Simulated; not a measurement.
# Hf4Te4Bi6, r2SCAN: a self-consistent calculation at fixed positions

Program: an electronic-structure code (development build), plane waves with its own PAW datasets. The cell is a known structure type with other elements put in, at an estimated volume. It was generated, and needn't be a real material.

## Input

Lengths are in Å, energies in eV and positions fractional. Keys for the starting density, mixing and convergence are left out.

```yaml
crystal:
  lattice:
    - [-4.695028, 4.695028, 4.695028]
    - [4.695028, -4.695028, 4.695028]
    - [4.695028, 4.695028, -4.695028]
  atoms:
    - { symbol: Hf, position: [0.05, 0.05, 0.05] }
    - { symbol: Hf, position: [0.5, 0.0, 0.45] }
    - { symbol: Hf, position: [0.45, 0.5, 0.0] }
    - { symbol: Hf, position: [0.0, 0.45, 0.5] }
    - { symbol: Te, position: [0.56, 0.56, 0.56] }
    - { symbol: Te, position: [0.5, 0.0, 0.94] }
    - { symbol: Te, position: [0.94, 0.5, 0.0] }
    - { symbol: Te, position: [0.0, 0.94, 0.5] }
    - { symbol: Bi, position: [0.25, 0.562, 0.312] }
    - { symbol: Bi, position: [0.75, 0.938, 0.188] }
    - { symbol: Bi, position: [0.312, 0.25, 0.562] }
    - { symbol: Bi, position: [0.188, 0.75, 0.938] }
    - { symbol: Bi, position: [0.562, 0.312, 0.25] }
    - { symbol: Bi, position: [0.938, 0.188, 0.75] }
kpoints:
  mp_grid: { grid: [3, 3, 3], shift: [0.5, 0.5, 0.5] }
magnetization:
  spin_polarized: false
scf:
  occupations: { method: fermi_dirac }
  lower_state_search: "off"
hamiltonian:
  pseudopotentials: { kind: paw }
  xc: r2scan
basis:
  ecutwfc: 500
```

## Result

- Free energy: -165365.1294 eV per cell, -11811.7950 eV per atom (its zero depends on the PAW datasets)
- Energy extrapolated to zero smearing: -165364.9724 eV per cell
- Valence electrons: 258
- k-points at the start of the run: 4
- Spin: not polarised

Electrons near each atom are the smooth valence density's integral over a sphere (radii in Å: Hf 1.40, Te 1.40, Bi 1.40). The spheres may overlap, only waves up to 11 Å⁻¹ are summed, and the values aren't ionic charges.

| Atom | Electrons |
|---|---|
| Hf 1 | 23.67 |
| Hf 2 | 23.67 |
| Hf 3 | 23.67 |
| Hf 4 | 23.67 |
| Te 5 | 14.39 |
| Te 6 | 14.39 |
| Te 7 | 14.39 |
| Te 8 | 14.39 |
| Bi 9 | 13.13 |
| Bi 10 | 13.13 |
| Bi 11 | 13.13 |
| Bi 12 | 13.13 |
| Bi 13 | 13.13 |
| Bi 14 | 13.13 |

Long-wave Fourier components of the smooth valence density, as its integral over the cell times exp(-iG·r), in electrons:

| h k l | d, Å | Re | Im |
|---|---|---|---|
| 0 0 1 | 6.640 | 0.00 | -18.2 |
| 0 1 0 | 6.640 | 0.00 | -18.2 |
| 0 1 -1 | 6.640 | 0.00 | 18.2 |
| 1 0 0 | 6.640 | 0.00 | -18.2 |
| 1 0 -1 | 6.640 | 0.00 | -18.2 |
| 1 -1 0 | 6.640 | 0.00 | 18.2 |
| 1 1 -1 | 4.695 | 18.8 | 0.00 |
| 1 -1 1 | 4.695 | 18.8 | 0.00 |
| 1 -1 -1 | 4.695 | 18.8 | 0.00 |
| 0 1 1 | 3.833 | 6.98 | 6.42 |
| 0 1 -2 | 3.833 | 6.98 | 6.42 |
| 1 0 1 | 3.833 | 6.98 | 6.42 |
| 1 0 -2 | 3.833 | -6.98 | -6.42 |
| 1 -2 0 | 3.833 | 6.98 | 6.42 |

This state isn't known to be the ground state.
